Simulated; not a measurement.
# I2CH2, a composed functional: a self-consistent calculation at fixed positions

Program: an electronic-structure code (development build), plane waves with its own PAW datasets. The cell is a slab in vacuum. It was generated, and needn't be a real material.

## Input

Lengths are in Å, energies in eV and positions fractional. Keys for the starting density, mixing and convergence are left out.

```yaml
crystal:
  lattice:
    - [4.313336, 0.0, 0.0]
    - [1.224842, 6.550869, 0.0]
    - [0.0, 0.0, 20.07832019]
  atoms:
    - { symbol: I, position: [0.999151, 0.305452, 0.44765148] }
    - { symbol: I, position: [0.135146, 0.803491, 0.50106255] }
    - { symbol: C, position: [0.944385, 0.018275, 0.42499411] }
    - { symbol: H, position: [0.551684, 0.1294, 0.57665781] }
    - { symbol: H, position: [0.699686, 0.013647, 0.42334219] }
kpoints:
  mp_grid: { grid: [4, 3, 1], shift: [0.0, 0.0, 0.0] }
magnetization:
  spin_polarized: false
scf:
  occupations: { method: fermi_dirac }
  lower_state_search: "off"
hamiltonian:
  pseudopotentials: { kind: paw }
  xc: { exchange: r2scan, correlation: pbesol }
efield:
  axis: 3
  dipole_correction: true
basis:
  ecutwfc: 500
```

## Result

- Free energy: -15353.9532 eV per cell, -3070.7906 eV per atom (its zero depends on the PAW datasets)
- Energy extrapolated to zero smearing: -15353.8824 eV per cell
- Valence electrons: 40
- k-points at the start of the run: 7
- Spin: not polarised

Electrons near each atom are the smooth valence density's integral over a sphere (radii in Å: I 1.40, C 1.06, H 0.66). The spheres may overlap, only waves up to 11 Å⁻¹ are summed, and the values aren't ionic charges.

| Atom | Electrons |
|---|---|
| I 1 | 15.14 |
| I 2 | 15.05 |
| C 3 | 3.91 |
| H 4 | 0.44 |
| H 5 | 0.91 |

Long-wave Fourier components of the smooth valence density, as its integral over the cell times exp(-iG·r), in electrons:

| h k l | d, Å | Re | Im |
|---|---|---|---|
| 0 0 1 | 20.078 | -37.9 | -7.06 |
| 0 0 2 | 10.039 | 32.0 | 12.6 |
| 0 0 3 | 6.693 | -24.0 | -15.7 |
| 0 1 0 | 6.551 | 4.91 | -1.15 |
| 0 1 1 | 6.228 | -8.98 | 0.27 |
| 0 1 -1 | 6.228 | -0.14 | 0.26 |
| 0 1 2 | 5.486 | 11.7 | 1.98 |
| 0 1 -2 | 5.486 | -4.45 | 2.36 |
| 0 0 4 | 5.020 | 15.5 | 15.9 |
| 0 1 3 | 4.681 | -13.0 | -4.87 |
| 0 1 -3 | 4.681 | 7.92 | -6.18 |
| 1 0 0 | 4.240 | 22.9 | -7.40 |
| 1 0 1 | 4.148 | -21.0 | 2.02 |
| 1 0 -1 | 4.148 | -22.5 | 13.1 |

This state isn't known to be the ground state.
